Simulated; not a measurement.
# BiAgNa2Cl6, a composed functional: a self-consistent calculation at fixed positions

Program: an electronic-structure code (development build), plane waves with its own PAW datasets. The cell is a known structure type with other elements put in, at an estimated volume, with no exact symmetry. It was generated, and needn't be a real material.

## Input

Lengths are in Å, energies in eV and positions fractional. Keys for the starting density, mixing and convergence are left out.

```yaml
crystal:
  lattice:
    - [0.19980576, 5.03690437, 5.04054849]
    - [5.43337714, 0.15187946, 5.08847479]
    - [5.51974239, 5.17119592, 0.0655152]
  atoms:
    - { symbol: Bi, position: [0.013838, 0.977397, 0.027127] }
    - { symbol: Ag, position: [0.531402, 0.476348, 0.502621] }
    - { symbol: Na, position: [0.818508, 0.705969, 0.740054] }
    - { symbol: Na, position: [0.199474, 0.28508, 0.278842] }
    - { symbol: Cl, position: [0.795522, 0.709496, 0.278657] }
    - { symbol: Cl, position: [0.228583, 0.245167, 0.745916] }
    - { symbol: Cl, position: [0.242749, 0.780375, 0.741072] }
    - { symbol: Cl, position: [0.756515, 0.265068, 0.228076] }
    - { symbol: Cl, position: [0.739707, 0.247025, 0.759885] }
    - { symbol: Cl, position: [0.239107, 0.759336, 0.238271] }
kpoints:
  mp_grid: { grid: [3, 3, 3], shift: [0.5, 0.0, 0.0] }
magnetization:
  spin_polarized: false
scf:
  occupations: { method: gaussian, width: 0.1556 }
  lower_state_search: "off"
hamiltonian:
  pseudopotentials: { kind: paw }
  xc:
    exchange: { pbe: { weight: 1.0, kappa: 0.687, mu: 0.1794 } }
    correlation: lyp
basis:
  ecutwfc: 420
```

## Result

- Free energy: -29260.7112 eV per cell, -2926.0711 eV per atom (its zero depends on the PAW datasets)
- Energy extrapolated to zero smearing: -29260.7112 eV per cell
- Valence electrons: 94
- k-points at the start of the run: 14
- Spin: not polarised

Electrons near each atom are the smooth valence density's integral over a sphere (radii in Å: Bi 1.40, Ag 1.40, Na 1.40, Cl 1.28). The spheres may overlap, only waves up to 11 Å⁻¹ are summed, and the values aren't ionic charges.

| Atom | Electrons |
|---|---|
| Bi 1 | 13.07 |
| Ag 2 | 18.05 |
| Na 3 | 8.05 |
| Na 4 | 8.06 |
| Cl 5 | 6.32 |
| Cl 6 | 6.29 |
| Cl 7 | 6.20 |
| Cl 8 | 6.23 |
| Cl 9 | 6.29 |
| Cl 10 | 6.42 |

Long-wave Fourier components of the smooth valence density, as its integral over the cell times exp(-iG·r), in electrons:

| h k l | d, Å | Re | Im |
|---|---|---|---|
| 1 1 1 | 6.087 | -1.43 | -0.19 |
| 0 0 1 | 5.988 | -6.70 | -1.37 |
| 0 1 0 | 5.859 | -8.83 | -1.30 |
| 1 0 0 | 5.790 | 4.37 | 1.83 |
| 0 1 1 | 5.369 | 25.0 | 3.40 |
| 1 1 0 | 5.031 | 23.4 | -1.51 |
| 1 0 1 | 5.022 | 22.6 | -5.87 |
| 1 1 2 | 3.773 | 28.0 | -7.75 |
| 1 2 1 | 3.712 | 28.6 | 1.41 |
| 1 0 -1 | 3.632 | 26.8 | -0.33 |
| 1 -1 0 | 3.571 | 24.2 | -11.6 |
| 2 1 1 | 3.559 | 27.5 | -8.04 |
| 0 1 -1 | 3.550 | 27.8 | 2.65 |
| 1 2 2 | 3.270 | -8.92 | -1.34 |

This state isn't known to be the ground state.
